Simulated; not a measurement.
# Cl4Be2, a composed functional: a self-consistent calculation at fixed positions

Program: an electronic-structure code (development build), plane waves with its own PAW datasets. The cell is disordered. It was generated, and needn't be a real material.

## Input

Lengths are in Å, energies in eV and positions fractional. Keys for the starting density, mixing and convergence are left out.

```yaml
crystal:
  lattice:
    - [5.519215, -0.76176, -0.030945]
    - [0.792204, 5.217902, -1.140324]
    - [0.250947, -0.037048, 4.703573]
  atoms:
    - { symbol: Cl, position: [0.937339, 0.003219, 0.470001] }
    - { symbol: Cl, position: [0.127689, 0.516722, 0.135082] }
    - { symbol: Cl, position: [0.396756, 0.300248, 0.543954] }
    - { symbol: Cl, position: [0.250796, 0.978867, 0.943873] }
    - { symbol: Be, position: [0.702499, 0.226743, 0.022943] }
    - { symbol: Be, position: [0.697112, 0.692083, 0.835176] }
kpoints:
  mp_grid: { grid: [3, 4, 4], shift: [0.5, 0.0, 0.5] }
magnetization:
  spin_polarized: false
scf:
  occupations: { method: fermi_dirac, width: 0.1316 }
  lower_state_search: "off"
hamiltonian:
  pseudopotentials: { kind: paw }
  xc: { exchange: { rpbe: 0.29, rpw86: 0.71 }, correlation: lda }
basis:
  ecutwfc: 420
```

## Result

- Free energy: -4630.9904 eV per cell, -771.8317 eV per atom (its zero depends on the PAW datasets)
- Energy extrapolated to zero smearing: -4630.8800 eV per cell
- Valence electrons: 32
- k-points at the start of the run: 24
- Spin: not polarised

Electrons near each atom are the smooth valence density's integral over a sphere (radii in Å: Cl 1.28, Be 1.31). The spheres may overlap, only waves up to 11 Å⁻¹ are summed, and the values aren't ionic charges.

| Atom | Electrons |
|---|---|
| Cl 1 | 6.08 |
| Cl 2 | 6.07 |
| Cl 3 | 6.07 |
| Cl 4 | 6.09 |
| Be 5 | 0.89 |
| Be 6 | 0.90 |

Long-wave Fourier components of the smooth valence density, as its integral over the cell times exp(-iG·r), in electrons:

| h k l | d, Å | Re | Im |
|---|---|---|---|
| 1 0 0 | 5.563 | 3.99 | -9.08 |
| 0 1 0 | 5.277 | 3.63 | -4.18 |
| 0 0 1 | 4.598 | -0.56 | -1.00 |
| 0 1 -1 | 3.900 | -2.76 | 1.38 |
| 1 1 0 | 3.877 | 0.61 | 5.07 |
| 1 -1 0 | 3.781 | 3.60 | -2.42 |
| 1 0 1 | 3.639 | 0.98 | -8.72 |
| 1 0 -1 | 3.456 | 1.21 | -0.39 |
| 1 -1 1 | 3.233 | -5.13 | 1.17 |
| 1 1 -1 | 3.155 | -6.29 | -7.13 |
| 0 1 1 | 3.152 | -0.85 | 6.98 |
| 1 1 1 | 2.804 | -0.36 | -4.71 |
| 2 0 0 | 2.782 | -0.52 | 1.90 |
| 1 -1 -1 | 2.684 | -9.89 | -3.02 |

This state isn't known to be the ground state.
